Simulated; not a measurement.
# Ni4Si2O8, PBE +U: a self-consistent calculation at fixed positions

Program: an electronic-structure code (development build), plane waves with its own PAW datasets. The cell matches entry 9005828 of the Crystallography Open Database, at 1.038 times its volume per atom.

## Input

Lengths are in Å, energies in eV and positions fractional. Keys for the starting density, mixing and convergence are left out.

```yaml
crystal:
  lattice:
    - [0.0, 4.09543223, 4.09543223]
    - [4.09543223, 0.0, 4.09543223]
    - [4.09543223, 4.09543223, 0.0]
  atoms:
    - { symbol: Ni, position: [0.625, 0.625, 0.625] }
    - { symbol: Ni, position: [0.125, 0.625, 0.625] }
    - { symbol: Ni, position: [0.625, 0.625, 0.125] }
    - { symbol: Ni, position: [0.625, 0.125, 0.625] }
    - { symbol: Si, position: [0.0, 0.0, 0.0] }
    - { symbol: Si, position: [0.25, 0.25, 0.25] }
    - { symbol: O, position: [0.368, 0.368, 0.368] }
    - { symbol: O, position: [0.354, 0.882, 0.882] }
    - { symbol: O, position: [0.368, 0.368, 0.896] }
    - { symbol: O, position: [0.882, 0.354, 0.882] }
    - { symbol: O, position: [0.896, 0.368, 0.368] }
    - { symbol: O, position: [0.882, 0.882, 0.882] }
    - { symbol: O, position: [0.368, 0.896, 0.368] }
    - { symbol: O, position: [0.882, 0.882, 0.354] }
kpoints:
  mp_grid: { grid: [4, 4, 4], shift: [0.0, 0.0, 0.0] }
magnetization:
  spin_polarized: true
scf:
  occupations: { method: fermi_dirac }
hamiltonian:
  pseudopotentials: { kind: paw }
  xc: pbe
  hubbard:
    projectors: all-electron-ortho-atomic
    sites:
      - { species: Ni, l: d, u_eff: 3.94 }
      - { species: O, l: p, u_eff: 4.89 }
basis:
  ecutwfc: 420
```

## Result

- Free energy: -29155.8287 eV per cell, -2082.5592 eV per atom (its zero depends on the PAW datasets)
- Energy extrapolated to zero smearing: -29155.8287 eV per cell
- Valence electrons: 128
- k-points at the start of the run: 8
- Spin: collinear
- Total spin moment of the cell: about 8.0 μB

Electrons near each atom are the smooth valence density's integral over a sphere (radii in Å: Ni 1.38, Si 1.40, O 0.95). The spheres may overlap, only waves up to 11 Å⁻¹ are summed, and the values aren't ionic charges. The spin moments are the program's own, from other spheres that don't overlap.

| Atom | Electrons | Spin moment, μB |
|---|---|---|
| Ni 1 | 17.42 | 1.74 |
| Ni 2 | 17.42 | 1.74 |
| Ni 3 | 17.42 | 1.74 |
| Ni 4 | 17.42 | 1.74 |
| Si 5 | 6.40 | 0.01 |
| Si 6 | 6.40 | 0.01 |
| O 7 | 5.87 | 0.09 |
| O 8 | 5.87 | 0.09 |
| O 9 | 5.87 | 0.09 |
| O 10 | 5.87 | 0.09 |
| O 11 | 5.87 | 0.09 |
| O 12 | 5.87 | 0.09 |
| O 13 | 5.87 | 0.09 |
| O 14 | 5.87 | 0.09 |

Long-wave Fourier components of the smooth valence density, as its integral over the cell times exp(-iG·r), in electrons:

| h k l | d, Å | Re | Im |
|---|---|---|---|
| 0 0 1 | 4.729 | -18.0 | 18.0 |
| 0 1 0 | 4.729 | -18.0 | 18.0 |
| 1 0 0 | 4.729 | -18.0 | 18.0 |
| 1 1 1 | 4.729 | -18.0 | -18.0 |
| 0 1 -1 | 2.896 | 1.72 | 0.00 |
| 1 0 -1 | 2.896 | 1.72 | 0.00 |
| 1 1 2 | 2.896 | 1.72 | 0.00 |
| 1 2 1 | 2.896 | 1.72 | 0.00 |
| 1 -1 0 | 2.896 | 1.72 | 0.00 |
| 2 1 1 | 2.896 | 1.72 | 0.00 |
| 0 1 2 | 2.470 | 18.1 | 18.1 |
| 0 2 1 | 2.470 | 18.1 | 18.1 |
| 1 0 2 | 2.470 | 18.1 | 18.1 |
| 1 2 2 | 2.470 | 18.1 | -18.1 |

This state isn't known to be the ground state.
